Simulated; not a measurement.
# Dy2Ge6, PBE: a self-consistent calculation at fixed positions

Program: an electronic-structure code (development build), plane waves with its own PAW datasets. The cell is strained, with displaced atoms. It was generated, and needn't be a real material.

## Input

Lengths are in Å, energies in eV and positions fractional. Keys for the starting density, mixing and convergence are left out.

```yaml
crystal:
  lattice:
    - [4.118138, 0.108824, 0.032697]
    - [1.780143, -10.318822, -0.079343]
    - [-0.031702, -0.036198, -4.039146]
  atoms:
    - { symbol: Dy, position: [0.37661, 0.151939, 0.779339] }
    - { symbol: Dy, position: [0.608976, 0.81002, 0.226042] }
    - { symbol: Ge, position: [0.016372, 0.911481, 0.76932] }
    - { symbol: Ge, position: [0.997418, 0.05457, 0.248999] }
    - { symbol: Ge, position: [0.804104, 0.375926, 0.777327] }
    - { symbol: Ge, position: [0.226947, 0.591641, 0.281266] }
    - { symbol: Ge, position: [0.672661, 0.610512, 0.739249] }
    - { symbol: Ge, position: [0.316284, 0.390114, 0.217694] }
kpoints:
  mp_grid: { grid: [5, 2, 5], shift: [0.0, 0.0, 0.0] }
magnetization:
  spin_polarized: false
scf:
  occupations: { method: fermi_dirac, width: 0.0382 }
  lower_state_search: "off"
hamiltonian:
  pseudopotentials: { kind: paw }
  xc: pbe
basis:
  ecutwfc: 420
```

## Result

- Free energy: -46974.5968 eV per cell, -5871.8246 eV per atom (its zero depends on the PAW datasets)
- Energy extrapolated to zero smearing: -46974.3930 eV per cell
- Valence electrons: 124
- k-points at the start of the run: 26
- Spin: not polarised

Electrons near each atom are the smooth valence density's integral over a sphere (radii in Å: Dy 1.40, Ge 1.40). The spheres may overlap, only waves up to 11 Å⁻¹ are summed, and the values aren't ionic charges.

| Atom | Electrons |
|---|---|
| Dy 1 | 17.90 |
| Dy 2 | 17.95 |
| Ge 3 | 13.01 |
| Ge 4 | 13.04 |
| Ge 5 | 12.87 |
| Ge 6 | 13.17 |
| Ge 7 | 12.93 |
| Ge 8 | 13.13 |

Long-wave Fourier components of the smooth valence density, as its integral over the cell times exp(-iG·r), in electrons:

| h k l | d, Å | Re | Im |
|---|---|---|---|
| 0 1 0 | 10.361 | 0.55 | 2.66 |
| 0 2 0 | 5.181 | 6.50 | -0.11 |
| 1 0 0 | 4.076 | -4.60 | -2.87 |
| 0 0 1 | 4.038 | 7.73 | 0.04 |
| 1 1 0 | 3.994 | -3.32 | -3.49 |
| 0 1 1 | 3.785 | 18.2 | -0.65 |
| 0 1 -1 | 3.740 | -12.3 | -6.88 |
| 1 -1 0 | 3.620 | 27.8 | 0.82 |
| 1 2 0 | 3.454 | 7.75 | -0.36 |
| 0 3 0 | 3.454 | -2.50 | -5.53 |
| 0 2 1 | 3.212 | 4.23 | 4.19 |
| 0 2 -1 | 3.158 | -8.50 | 8.32 |
| 1 -2 0 | 3.000 | 34.6 | -14.0 |
| 1 0 -1 | 2.896 | 15.5 | -1.29 |

This state isn't known to be the ground state.
